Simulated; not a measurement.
# In2Li2O4, r2SCAN: a self-consistent calculation at fixed positions

Program: an electronic-structure code (development build), plane waves with its own PAW datasets. The cell is strained, with displaced atoms. It was generated, and needn't be a real material.

## Input

Lengths are in Å, energies in eV and positions fractional. Keys for the starting density, mixing and convergence are left out.

```yaml
crystal:
  lattice:
    - [0.036993, 4.364041, 0.062006]
    - [4.494642, 0.036993, -0.051785]
    - [2.321103, 2.134319, -4.651097]
  atoms:
    - { symbol: In, position: [0.015957, 0.981294, 0.000193] }
    - { symbol: In, position: [0.745503, 0.216194, 0.519418] }
    - { symbol: Li, position: [0.4862, 0.526658, 0.00251] }
    - { symbol: Li, position: [0.215728, 0.735666, 0.517064] }
    - { symbol: O, position: [0.252833, 0.254361, 0.497256] }
    - { symbol: O, position: [0.951721, 0.52446, 0.993238] }
    - { symbol: O, position: [0.498223, 0.00791, 0.000888] }
    - { symbol: O, position: [0.719769, 0.757243, 0.51056] }
kpoints:
  mp_grid: { grid: [5, 5, 4], shift: [0.0, 0.5, 0.5] }
magnetization:
  spin_polarized: false
scf:
  occupations: { method: cold, width: 0.0116 }
  lower_state_search: "off"
hamiltonian:
  pseudopotentials: { kind: paw }
  xc: r2scan
basis:
  ecutwfc: 500
```

## Result

- Free energy: -13912.3412 eV per cell, -1739.0427 eV per atom (its zero depends on the PAW datasets)
- Energy extrapolated to zero smearing: -13912.3412 eV per cell
- Valence electrons: 56
- k-points at the start of the run: 50
- Spin: not polarised

Electrons near each atom are the smooth valence density's integral over a sphere (radii in Å: In 1.40, Li 1.40, O 0.95). The spheres may overlap, only waves up to 11 Å⁻¹ are summed, and the values aren't ionic charges.

| Atom | Electrons |
|---|---|
| In 1 | 11.48 |
| In 2 | 11.49 |
| Li 3 | 3.06 |
| Li 4 | 2.96 |
| O 5 | 5.67 |
| O 6 | 5.66 |
| O 7 | 5.68 |
| O 8 | 5.66 |

Long-wave Fourier components of the smooth valence density, as the integral over the cell of the density times exp(-iG·r), in electrons:

| h k l | d, Å | Re | Im |
|---|---|---|---|
| 0 0 1 | 4.654 | 0.09 | 1.88 |
| 0 1 1 | 4.085 | 5.62 | 8.80 |
| 0 1 0 | 4.009 | 8.80 | -4.79 |
| 1 0 0 | 3.994 | 5.80 | 7.35 |
| 1 0 1 | 3.907 | 6.11 | -6.12 |
| 1 1 1 | 3.157 | 0.15 | -1.83 |
| 1 -1 0 | 3.103 | 0.27 | -1.23 |
| 1 -1 -1 | 2.627 | 0.61 | -4.14 |
| 1 1 0 | 2.618 | 0.15 | 1.22 |
| 1 1 2 | 2.608 | 0.43 | -0.73 |
| 0 1 2 | 2.582 | 5.56 | -3.72 |
| 1 0 -1 | 2.563 | 6.17 | -4.53 |
| 1 -1 1 | 2.539 | 0.44 | -5.87 |
| 0 1 -1 | 2.525 | 3.20 | 5.99 |

This state isn't known to be the ground state.
